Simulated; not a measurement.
# Fe2I4, r2SCAN +U: a self-consistent calculation at fixed positions

Program: an electronic-structure code (development build), plane waves with its own PAW datasets. The cell is a slab in vacuum. It was generated, and needn't be a real material.

## Input

Lengths are in Å, energies in eV and positions fractional. Keys for the starting density, mixing and convergence are left out.

```yaml
crystal:
  lattice:
    - [6.766244, 0.0, 0.0]
    - [0.009958, -3.846561, 0.0]
    - [0.0, 0.0, 22.82130199]
  atoms:
    - { symbol: Fe, position: [0.990499, 0.375814, 0.47766887] }
    - { symbol: Fe, position: [0.010962, 0.87289, 0.62754097] }
    - { symbol: I, position: [0.236258, 0.383002, 0.37245903] }
    - { symbol: I, position: [0.224602, 0.857832, 0.52480544] }
    - { symbol: I, position: [0.746865, 0.883908, 0.42490949] }
    - { symbol: I, position: [0.747414, 0.361514, 0.57546105] }
kpoints:
  mp_grid: { grid: [3, 5, 1], shift: [0.5, 0.5, 0.0] }
magnetization:
  spin_polarized: false
scf:
  occupations: { method: fermi_dirac }
  lower_state_search: "off"
hamiltonian:
  pseudopotentials: { kind: paw }
  xc: r2scan
  hubbard:
    projectors: all-electron-ortho-atomic
    sites: [{ species: Fe, l: d, u_eff: 3.26 }]
efield:
  axis: 3
  dipole_correction: true
  amplitude: -0.288
basis:
  ecutwfc: 500
```

## Result

- Free energy: -39076.1382 eV per cell, -6512.6897 eV per atom (its zero depends on the PAW datasets)
- Energy extrapolated to zero smearing: -39076.0472 eV per cell
- Valence electrons: 100
- k-points at the start of the run: 8
- Spin: not polarised

Electrons near each atom are the smooth valence density's integral over a sphere (radii in Å: Fe 1.40, I 1.40). The spheres may overlap, only waves up to 11 Å⁻¹ are summed, and the values aren't ionic charges.

| Atom | Electrons |
|---|---|
| Fe 1 | 15.20 |
| Fe 2 | 14.92 |
| I 3 | 14.96 |
| I 4 | 15.12 |
| I 5 | 15.07 |
| I 6 | 15.07 |

Eigenvalues of the Hubbard occupation matrices (for one spin):

- Fe 1 3d: 0.18 0.22 0.98 0.99 0.99
- Fe 2 3d: 0.11 0.27 0.99 0.99 0.99

Long-wave Fourier components of the smooth valence density, as its integral over the cell times exp(-iG·r), in electrons:

| h k l | d, Å | Re | Im |
|---|---|---|---|
| 0 0 1 | 22.821 | -85.1 | -0.28 |
| 0 0 2 | 11.411 | 48.5 | 0.06 |
| 0 0 3 | 7.607 | -9.69 | 0.54 |
| 1 0 0 | 6.766 | 32.5 | 0.21 |
| 1 0 1 | 6.487 | -35.0 | 5.91 |
| 1 0 -1 | 6.487 | -19.8 | -9.74 |
| 1 0 2 | 5.820 | 24.1 | -5.11 |
| 1 0 -2 | 5.820 | 6.33 | 14.4 |
| 0 0 4 | 5.705 | -14.0 | -0.80 |
| 1 0 3 | 5.056 | -5.60 | 0.35 |
| 1 0 -3 | 5.056 | -1.32 | -7.58 |
| 0 0 5 | 4.564 | 16.7 | 0.20 |
| 1 0 4 | 4.362 | -10.0 | 2.30 |
| 1 0 -4 | 4.362 | 7.44 | -10.6 |

This state isn't known to be the ground state.
